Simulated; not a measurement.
# O21Na3Al6B6, r2SCAN: a self-consistent calculation at fixed positions

Program: an electronic-structure code (development build), plane waves with its own PAW datasets. The cell is a slab in vacuum. It was generated, and needn't be a real material.

## Input

Lengths are in Å, energies in eV and positions fractional. Keys for the starting density, mixing and convergence are left out.

```yaml
crystal:
  lattice:
    - [4.849256, 0.0, 0.0]
    - [2.433652, -4.019018, 0.0]
    - [0.0, 0.0, 38.41458608]
  atoms:
    - { symbol: O, position: [0.209371, 0.181883, 0.38051509] }
    - { symbol: O, position: [0.928883, 0.782885, 0.57996839] }
    - { symbol: O, position: [0.607663, 0.397338, 0.77872988] }
    - { symbol: O, position: [0.896635, 0.242994, 0.23874274] }
    - { symbol: O, position: [0.592302, 0.886305, 0.44087282] }
    - { symbol: O, position: [0.258838, 0.505636, 0.63917006] }
    - { symbol: O, position: [0.247761, 0.451341, 0.2373253] }
    - { symbol: O, position: [0.934382, 0.062595, 0.4418059] }
    - { symbol: O, position: [0.631924, 0.696037, 0.63947804] }
    - { symbol: O, position: [0.449186, 0.897491, 0.24059885] }
    - { symbol: O, position: [0.172253, 0.496314, 0.43789446] }
    - { symbol: O, position: [0.837384, 0.142602, 0.64162384] }
    - { symbol: O, position: [0.856751, 0.281635, 0.32160862] }
    - { symbol: O, position: [0.53331, 0.882459, 0.52004385] }
    - { symbol: O, position: [0.213813, 0.511167, 0.72139347] }
    - { symbol: O, position: [0.481679, 0.81403, 0.31941346] }
    - { symbol: O, position: [0.185564, 0.423009, 0.52386847] }
    - { symbol: O, position: [0.881109, 0.057084, 0.72554343] }
    - { symbol: O, position: [0.275673, 0.451323, 0.3171461] }
    - { symbol: O, position: [0.985059, 0.04922, 0.51923232] }
    - { symbol: O, position: [0.69168, 0.728249, 0.72070805] }
    - { symbol: Na, position: [0.882205, 0.86313, 0.28039319] }
    - { symbol: Na, position: [0.582889, 0.464618, 0.47866117] }
    - { symbol: Na, position: [0.251136, 0.123441, 0.68042478] }
    - { symbol: Al, position: [0.547492, 0.545499, 0.22127012] }
    - { symbol: Al, position: [0.239923, 0.140795, 0.4240847] }
    - { symbol: Al, position: [0.940763, 0.756551, 0.62449119] }
    - { symbol: Al, position: [0.204375, 0.168886, 0.33674809] }
    - { symbol: Al, position: [0.891465, 0.77084, 0.53722586] }
    - { symbol: Al, position: [0.60721, 0.416538, 0.73947291] }
    - { symbol: B, position: [0.558331, 0.522785, 0.32005592] }
    - { symbol: B, position: [0.261124, 0.129687, 0.52001643] }
    - { symbol: B, position: [0.913925, 0.756716, 0.72167312] }
    - { symbol: B, position: [0.219525, 0.180638, 0.23772467] }
    - { symbol: B, position: [0.883397, 0.839057, 0.44115064] }
    - { symbol: B, position: [0.605345, 0.429917, 0.63776632] }
kpoints:
  mp_grid: { grid: [4, 5, 1], shift: [0.0, 0.0, 0.0] }
magnetization:
  spin_polarized: false
scf:
  occupations: { method: fermi_dirac }
  lower_state_search: "off"
hamiltonian:
  pseudopotentials: { kind: paw }
  xc: r2scan
efield:
  axis: 3
  dipole_correction: true
basis:
  ecutwfc: 500
```

## Result

- Free energy: -20611.0204 eV per cell, -572.5283 eV per atom (its zero depends on the PAW datasets)
- Energy extrapolated to zero smearing: -20610.6699 eV per cell
- Valence electrons: 189
- k-points at the start of the run: 11
- Spin: not polarised

Electrons near each atom are the smooth valence density's integral over a sphere (radii in Å: O 0.95, Na 1.40, Al 1.40, B 1.15). The spheres may overlap, only waves up to 11 Å⁻¹ are summed, and the values aren't ionic charges.

| Atom | Electrons |
|---|---|
| O 1 | 5.84 |
| O 2 | 5.83 |
| O 3 | 5.57 |
| O 4 | 5.94 |
| O 5 | 6.08 |
| O 6 | 5.99 |
| O 7 | 5.95 |
| O 8 | 6.13 |
| O 9 | 5.99 |
| O 10 | 6.17 |
| O 11 | 5.92 |
| O 12 | 6.10 |
| O 13 | 6.12 |
| O 14 | 6.15 |
| O 15 | 5.96 |
| O 16 | 6.18 |
| O 17 | 6.17 |
| O 18 | 6.02 |
| O 19 | 5.83 |
| O 20 | 5.79 |
| O 21 | 6.15 |
| Na 22 | 8.30 |
| Na 23 | 8.33 |
| Na 24 | 8.30 |
| Al 25 | 4.06 |
| Al 26 | 5.49 |
| Al 27 | 5.85 |
| Al 28 | 5.90 |
| Al 29 | 5.79 |
| Al 30 | 5.53 |
| B 31 | 5.84 |
| B 32 | 6.12 |
| B 33 | 6.99 |
| B 34 | 5.99 |
| B 35 | 6.11 |
| B 36 | 5.69 |

Long-wave Fourier components of the smooth valence density, as its integral over the cell times exp(-iG·r), in electrons:

| h k l | d, Å | Re | Im |
|---|---|---|---|
| 0 0 1 | 38.415 | -96.4 | -6.33 |
| 0 0 2 | 19.207 | -32.0 | -4.32 |
| 0 0 3 | 12.805 | 22.7 | 5.40 |
| 0 0 4 | 9.604 | 40.6 | 14.9 |
| 0 0 5 | 7.683 | -31.8 | -23.1 |
| 0 0 6 | 6.402 | -1.43 | 8.78 |
| 0 0 7 | 5.488 | -4.02 | -2.52 |
| 0 0 8 | 4.802 | 6.02 | 3.31 |
| 0 0 9 | 4.268 | 15.7 | 21.1 |
| 1 1 0 | 4.156 | -3.36 | 3.67 |
| 1 0 0 | 4.148 | 5.17 | 0.01 |
| 1 1 1 | 4.132 | -2.55 | 2.54 |
| 1 1 -1 | 4.132 | 13.7 | -9.04 |
| 1 0 1 | 4.124 | -15.9 | 0.90 |

This state isn't known to be the ground state.
